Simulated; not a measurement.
# LaCuGa3, PBE0: a self-consistent calculation at fixed positions

Program: an electronic-structure code (development build), plane waves with its own PAW datasets. The cell is strained, with displaced atoms. It was generated, and needn't be a real material.

## Input

Lengths are in Å, energies in eV and positions fractional. Keys for the starting density, mixing and convergence are left out.

```yaml
crystal:
  lattice:
    - [-0.00036, 4.287801, -0.045495]
    - [4.388073, -0.00036, -0.064237]
    - [2.272195, 2.199202, -5.40545]
  atoms:
    - { symbol: La, position: [0.080323, 0.133112, 0.761093] }
    - { symbol: Cu, position: [0.529242, 0.513304, 0.944743], spin: 1.0 }
    - { symbol: Ga, position: [0.89867, 0.342195, 0.267188] }
    - { symbol: Ga, position: [0.337402, 0.897063, 0.230194] }
    - { symbol: Ga, position: [0.732971, 0.762315, 0.499964] }
kpoints:
  mp_grid: { grid: [3, 3, 2], shift: [0, 0, 0] }
magnetization:
  spin_polarized: true
scf:
  occupations: { method: gaussian, width: 0.0103 }
hamiltonian:
  pseudopotentials: { kind: paw }
  xc: pbe0
basis:
  ecutwfc: 420
```

## Result

The hybrid ran on the mesh above. Its free energy and density were then corrected to a 5×5×4 mesh, by adding the change that a PBE run showed between the two meshes.

- Free energy: -24230.5114 eV per cell, -4846.1023 eV per atom (its zero depends on the PAW datasets)
- Valence electrons: 69
- k-points at the start of the run: 10
- Spin: collinear
- Total spin moment of the cell: about 0.1 μB

Electrons near each atom are the smooth valence density's integral over a sphere (radii in Å: La 1.40, Cu 1.40, Ga 1.40). The spheres may overlap, only waves up to 11 Å⁻¹ are summed, and the values aren't ionic charges. The spin moments are the program's own, from other spheres that don't overlap.

| Atom | Electrons | Spin moment, μB |
|---|---|---|
| La 1 | 8.12 | 0.03 |
| Cu 2 | 18.62 | 0.01 |
| Ga 3 | 12.07 | 0.02 |
| Ga 4 | 12.06 | 0.01 |
| Ga 5 | 12.28 | 0.01 |

Long-wave Fourier components of the smooth valence density, as its integral over the cell times exp(-iG·r), in electrons:

| h k l | d, Å | Re | Im |
|---|---|---|---|
| 0 0 1 | 5.348 | 5.68 | -9.05 |
| 0 1 1 | 4.101 | -12.7 | -11.9 |
| 0 1 0 | 4.018 | -8.86 | 4.92 |
| 1 0 1 | 4.008 | -16.0 | -12.8 |
| 1 0 0 | 3.951 | -9.06 | 7.84 |
| 1 -1 0 | 3.067 | 10.3 | 1.36 |
| 1 1 1 | 3.065 | 9.69 | 0.52 |
| 0 1 2 | 2.807 | -12.1 | 2.74 |
| 1 0 2 | 2.770 | -21.2 | 8.53 |
| 0 1 -1 | 2.728 | -12.2 | -1.54 |
| 1 0 -1 | 2.713 | -11.6 | -3.49 |
| 1 1 2 | 2.701 | 2.19 | 25.2 |
| 0 0 2 | 2.674 | -0.46 | 9.02 |
| 1 -1 -1 | 2.667 | 5.29 | -26.9 |

This state isn't known to be the ground state.
